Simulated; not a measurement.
# O6CoReSrEu, PBE: a self-consistent calculation at fixed positions

Program: an electronic-structure code (development build), plane waves with its own PAW datasets. The cell is a crystal's, with a point defect. It was generated, and needn't be a real material.

## Input

Lengths are in Å, energies in eV and positions fractional. Keys for the starting density, mixing and convergence are left out.

```yaml
crystal:
  lattice:
    - [0.013987, 5.631818, -0.012545]
    - [5.672279, 0.013987, -0.009261]
    - [2.849751, 2.831868, -4.076908]
  atoms:
    - { symbol: O, position: [0.233866, 0.303551, 0.004661] }
    - { symbol: O, position: [0.27422, 0.763456, 0.008225] }
    - { symbol: O, position: [0.774974, 0.717802, 0.998039] }
    - { symbol: O, position: [0.693652, 0.22625, 0.003981] }
    - { symbol: Co, position: [0.012251, 0.99949, 0.970335] }
    - { symbol: Re, position: [0.505114, 0.503868, 0.99692] }
    - { symbol: Sr, position: [0.75256, 0.226491, 0.514301] }
    - { symbol: Eu, position: [0.238698, 0.744177, 0.519604] }
    - { symbol: O, position: [0.245554, 0.245067, 0.49916] }
    - { symbol: O, position: [0.741092, 0.742046, 0.522079] }
kpoints:
  mp_grid: { grid: [4, 4, 5], shift: [0.0, 0.0, 0.5] }
magnetization:
  spin_polarized: false
scf:
  occupations: { method: fermi_dirac }
  lower_state_search: "off"
hamiltonian:
  pseudopotentials: { kind: paw }
  xc: pbe
basis:
  ecutwfc: 420
```

## Result

- Free energy: -31707.4551 eV per cell, -3170.7455 eV per atom (its zero depends on the PAW datasets)
- Energy extrapolated to zero smearing: -31706.9202 eV per cell
- Valence electrons: 95
- k-points at the start of the run: 42
- Spin: not polarised

Electrons near each atom are the smooth valence density's integral over a sphere (radii in Å: O 0.95, Co 1.39, Re 1.40, Sr 1.40, Eu 1.40). The spheres may overlap, only waves up to 11 Å⁻¹ are summed, and the values aren't ionic charges.

| Atom | Electrons |
|---|---|
| O 1 | 5.72 |
| O 2 | 5.69 |
| O 3 | 5.71 |
| O 4 | 5.71 |
| Co 5 | 16.78 |
| Re 6 | 14.58 |
| Sr 7 | 8.01 |
| Eu 8 | 14.60 |
| O 9 | 5.68 |
| O 10 | 5.68 |

Long-wave Fourier components of the smooth valence density, as its integral over the cell times exp(-iG·r), in electrons:

| h k l | d, Å | Re | Im |
|---|---|---|---|
| 0 1 1 | 4.659 | -0.59 | -2.88 |
| 0 1 0 | 4.645 | 2.39 | 6.60 |
| 1 0 1 | 4.639 | 1.11 | 7.53 |
| 1 0 0 | 4.620 | 3.11 | -7.07 |
| 0 0 1 | 4.066 | 16.5 | 5.07 |
| 1 1 1 | 4.006 | 15.9 | 3.25 |
| 1 -1 0 | 3.987 | 15.9 | -0.91 |
| 1 1 2 | 2.862 | 23.7 | 3.83 |
| 1 -1 1 | 2.848 | 23.9 | 0.05 |
| 1 1 0 | 2.846 | 23.9 | 1.41 |
| 1 -1 -1 | 2.845 | 23.4 | -3.45 |
| 0 2 1 | 2.836 | 25.9 | 3.49 |
| 2 0 1 | 2.816 | 25.9 | -0.83 |
| 0 1 2 | 2.449 | 5.39 | 8.28 |

This state isn't known to be the ground state.
